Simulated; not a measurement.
# NbCrF6, PBE +U: a self-consistent calculation at fixed positions

Program: an electronic-structure code (development build), plane waves with its own PAW datasets. The cell matches entry 4030623 of the Crystallography Open Database, at 0.963 times its volume per atom.

## Input

Lengths are in Å, energies in eV and positions fractional. Keys for the starting density, mixing and convergence are left out.

```yaml
crystal:
  lattice:
    - [-2.73538322, 2.73538322, 4.17353062]
    - [2.73538322, -2.73538322, 4.17353062]
    - [2.73538322, 2.73538322, -4.17353062]
  atoms:
    - { symbol: Nb, position: [0.0, 0.0, 0.0], spin: 1.0 }
    - { symbol: Cr, position: [0.5, 0.5, 0.0], spin: -3.0 }
    - { symbol: F, position: [0.244, 0.244, 0.488] }
    - { symbol: F, position: [0.244, 0.756, 0.0] }
    - { symbol: F, position: [0.756, 0.756, 0.512] }
    - { symbol: F, position: [0.756, 0.244, 0.0] }
    - { symbol: F, position: [0.216, 0.216, 0.0] }
    - { symbol: F, position: [0.784, 0.784, 0.0] }
kpoints:
  mp_grid: { grid: [4, 4, 5], shift: [0.5, 0.5, 0.0] }
magnetization:
  spin_polarized: true
scf:
  occupations: { method: fermi_dirac }
  lower_state_search: "off"
hamiltonian:
  pseudopotentials: { kind: paw }
  xc: pbe
  hubbard:
    projectors: all-electron-ortho-atomic
    sites: [{ species: Cr, l: d, u_eff: 2.43 }]
basis:
  ecutwfc: 420
```

## Result

- Free energy: -12783.0946 eV per cell, -1597.8868 eV per atom (its zero depends on the PAW datasets)
- Energy extrapolated to zero smearing: -12783.0451 eV per cell
- Valence electrons: 69
- k-points at the start of the run: 26
- Spin: collinear
- Total spin moment of the cell: about -3.3 μB

Electrons near each atom are the smooth valence density's integral over a sphere (radii in Å: Nb 1.40, Cr 1.40, F 0.96). The spheres may overlap, only waves up to 11 Å⁻¹ are summed, and the values aren't ionic charges. The spin moments are the program's own, from other spheres that don't overlap.

| Atom | Electrons | Spin moment, μB |
|---|---|---|
| Nb 1 | 13.11 | 0.31 |
| Cr 2 | 13.42 | -3.14 |
| F 3 | 6.82 | 0.02 |
| F 4 | 6.82 | 0.02 |
| F 5 | 6.82 | 0.02 |
| F 6 | 6.82 | 0.02 |
| F 7 | 6.82 | -0.02 |
| F 8 | 6.82 | -0.02 |

Eigenvalues of the Hubbard occupation matrices (spin up; spin down):

- Cr 2 3d: 0.03 0.03 0.06 0.08 0.12; 0.27 0.96 0.98 0.99 0.99

Long-wave Fourier components of the smooth valence density, as its integral over the cell times exp(-iG·r), in electrons:

| h k l | d, Å | Re | Im |
|---|---|---|---|
| 0 1 0 | 4.576 | 1.54 | 0.00 |
| 0 1 -1 | 4.576 | 1.54 | 0.00 |
| 1 0 0 | 4.576 | 1.54 | 0.00 |
| 1 0 -1 | 4.576 | 1.54 | 0.00 |
| 1 1 -1 | 4.173 | 33.3 | 0.00 |
| 0 0 1 | 3.868 | 31.1 | 0.00 |
| 1 -1 0 | 3.868 | 31.1 | 0.00 |
| 0 2 -1 | 2.837 | 5.71 | 0.00 |
| 1 1 0 | 2.837 | 5.71 | 0.00 |
| 1 1 -2 | 2.837 | 5.71 | 0.00 |
| 2 0 -1 | 2.837 | 5.71 | 0.00 |
| 1 -1 1 | 2.735 | 4.55 | 0.00 |
| 1 -1 -1 | 2.735 | 4.55 | 0.00 |
| 2 1 -2 | 2.480 | -7.86 | 0.00 |

This state isn't known to be the ground state.
